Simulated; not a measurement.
# Li6Gd2Pb4, PBE +U: a self-consistent calculation at fixed positions

Program: an electronic-structure code (development build), plane waves with its own PAW datasets. The cell is a known structure type with other elements put in, at an estimated volume. It was generated, and needn't be a real material.

## Input

Lengths are in Å, energies in eV and positions fractional. Keys for the starting density, mixing and convergence are left out.

```yaml
crystal:
  lattice:
    - [4.55888421, 0.0, 0.0]
    - [-4.55888421, 7.89622393, 0.0]
    - [0.0, 0.0, 7.23294035]
  atoms:
    - { symbol: Li, position: [0.3333, 0.33335, 0.643], spin: 0.0 }
    - { symbol: Li, position: [0.3333, 0.83335, 0.643], spin: 0.0 }
    - { symbol: Li, position: [0.6667, 0.16665, 0.357], spin: 0.0 }
    - { symbol: Li, position: [0.6667, 0.66665, 0.357], spin: 0.0 }
    - { symbol: Li, position: [0.0, 0.0, 0.5], spin: 0.0 }
    - { symbol: Li, position: [0.0, 0.5, 0.5], spin: 0.0 }
    - { symbol: Gd, position: [0.0, 0.0, 0.0], spin: 7.0 }
    - { symbol: Gd, position: [0.0, 0.5, 0.0], spin: -7.0 }
    - { symbol: Pb, position: [0.3333, 0.33335, 0.24612], spin: 0.0 }
    - { symbol: Pb, position: [0.3333, 0.83335, 0.24612], spin: 0.0 }
    - { symbol: Pb, position: [0.6667, 0.16665, 0.75388], spin: 0.0 }
    - { symbol: Pb, position: [0.6667, 0.66665, 0.75388], spin: 0.0 }
kpoints:
  mp_grid: { grid: [5, 3, 3], shift: [0.5, 0.0, 0.0] }
magnetization:
  spin_polarized: true
scf:
  occupations: { method: fermi_dirac }
hamiltonian:
  pseudopotentials: { kind: paw }
  xc: pbe
  hubbard:
    projectors: all-electron-ortho-atomic
    sites: [{ species: Gd, l: f, u_eff: 3.26 }]
basis:
  ecutwfc: 420
```

## Result

- Free energy: -67522.3907 eV per cell, -5626.8659 eV per atom (its zero depends on the PAW datasets)
- Energy extrapolated to zero smearing: -67522.2913 eV per cell
- Valence electrons: 110
- k-points at the start of the run: 23
- Spin: collinear
- Total spin moment of the cell: about 0.0 μB

Electrons near each atom are the smooth valence density's integral over a sphere (radii in Å: Li 1.40, Gd 1.40, Pb 1.40). The spheres may overlap, only waves up to 11 Å⁻¹ are summed, and the values aren't ionic charges. The spin moments are the program's own, from other spheres that don't overlap.

| Atom | Electrons | Spin moment, μB |
|---|---|---|
| Li 1 | 2.82 | 0.00 |
| Li 2 | 2.82 | 0.00 |
| Li 3 | 2.82 | 0.00 |
| Li 4 | 2.82 | 0.00 |
| Li 5 | 2.61 | 0.00 |
| Li 6 | 2.61 | 0.00 |
| Gd 7 | 15.67 | 7.14 |
| Gd 8 | 15.67 | -7.14 |
| Pb 9 | 12.20 | 0.01 |
| Pb 10 | 12.20 | -0.01 |
| Pb 11 | 12.20 | -0.01 |
| Pb 12 | 12.20 | 0.01 |

Long-wave Fourier components of the smooth valence density, as its integral over the cell times exp(-iG·r), in electrons:

| h k l | d, Å | Re | Im |
|---|---|---|---|
| 0 0 1 | 7.233 | 21.2 | 0.00 |
| 0 2 0 | 3.948 | 6.11 | 0.00 |
| 1 0 0 | 3.948 | 6.10 | 0.00 |
| 1 -2 0 | 3.948 | 6.09 | 0.00 |
| 0 0 2 | 3.616 | -9.68 | 0.00 |
| 0 2 1 | 3.466 | 45.5 | 0.00 |
| 0 2 -1 | 3.466 | -3.10 | 0.00 |
| 1 0 1 | 3.466 | -3.13 | 0.00 |
| 1 0 -1 | 3.466 | 45.6 | 0.00 |
| 1 -2 1 | 3.466 | 45.5 | 0.00 |
| 1 -2 -1 | 3.466 | -3.10 | 0.00 |
| 0 2 2 | 2.667 | 42.7 | 0.00 |
| 0 2 -2 | 2.667 | 28.8 | 0.00 |
| 1 0 2 | 2.667 | 28.8 | 0.00 |

This state isn't known to be the ground state.
